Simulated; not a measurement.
# NiSn, PBE: a self-consistent calculation at fixed positions

Program: an electronic-structure code (development build), plane waves with its own PAW datasets. The cell is a known structure type with other elements put in, then strained and with its atoms displaced. It was generated, and needn't be a real material.

## Input

Lengths are in Å, energies in eV and positions fractional. Keys for the starting density, mixing and convergence are left out.

```yaml
crystal:
  lattice:
    - [3.152251, -0.048658, 0.029812]
    - [-0.048658, 3.18195, -0.002734]
    - [0.029812, -0.002734, 3.142931]
  atoms:
    - { symbol: Ni, position: [0.517136, 0.518995, 0.486979] }
    - { symbol: Sn, position: [0.014606, 0.975677, 0.009626] }
kpoints:
  mp_grid: { grid: [6, 6, 6], shift: [0.0, 0.5, 0.0] }
magnetization:
  spin_polarized: false
scf:
  occupations: { method: fermi_dirac }
  lower_state_search: "off"
hamiltonian:
  pseudopotentials: { kind: paw }
  xc: pbe
basis:
  ecutwfc: 420
```

## Result

- Free energy: -11863.8307 eV per cell, -5931.9153 eV per atom (its zero depends on the PAW datasets)
- Energy extrapolated to zero smearing: -11863.8142 eV per cell
- Valence electrons: 32
- k-points at the start of the run: 108
- Spin: not polarised

Electrons near each atom are the smooth valence density's integral over a sphere (radii in Å: Ni 1.38, Sn 1.40). The spheres may overlap, only waves up to 11 Å⁻¹ are summed, and the values aren't ionic charges.

| Atom | Electrons |
|---|---|
| Ni 1 | 17.74 |
| Sn 2 | 12.41 |

Long-wave Fourier components of the smooth valence density, as its integral over the cell times exp(-iG·r), in electrons:

| h k l | d, Å | Re | Im |
|---|---|---|---|
| 0 1 0 | 3.181 | -5.48 | 3.00 |
| 1 0 0 | 3.151 | -5.44 | 0.73 |
| 0 0 1 | 3.143 | -5.45 | -1.66 |
| 1 -1 0 | 2.274 | 17.5 | -1.33 |
| 1 0 1 | 2.246 | 17.4 | -1.21 |
| 0 1 -1 | 2.237 | 17.1 | -1.04 |
| 0 1 1 | 2.234 | 17.4 | 0.12 |
| 1 1 0 | 2.205 | 16.9 | -2.20 |
| 1 0 -1 | 2.204 | 17.0 | -2.33 |
| 1 -1 1 | 1.855 | -5.29 | -2.33 |
| 1 -1 -1 | 1.829 | -5.15 | -0.16 |
| 1 1 1 | 1.815 | -4.98 | 1.40 |
| 1 1 -1 | 1.794 | -4.65 | 3.44 |
| 0 2 0 | 1.590 | 11.7 | -0.89 |

This state isn't known to be the ground state.
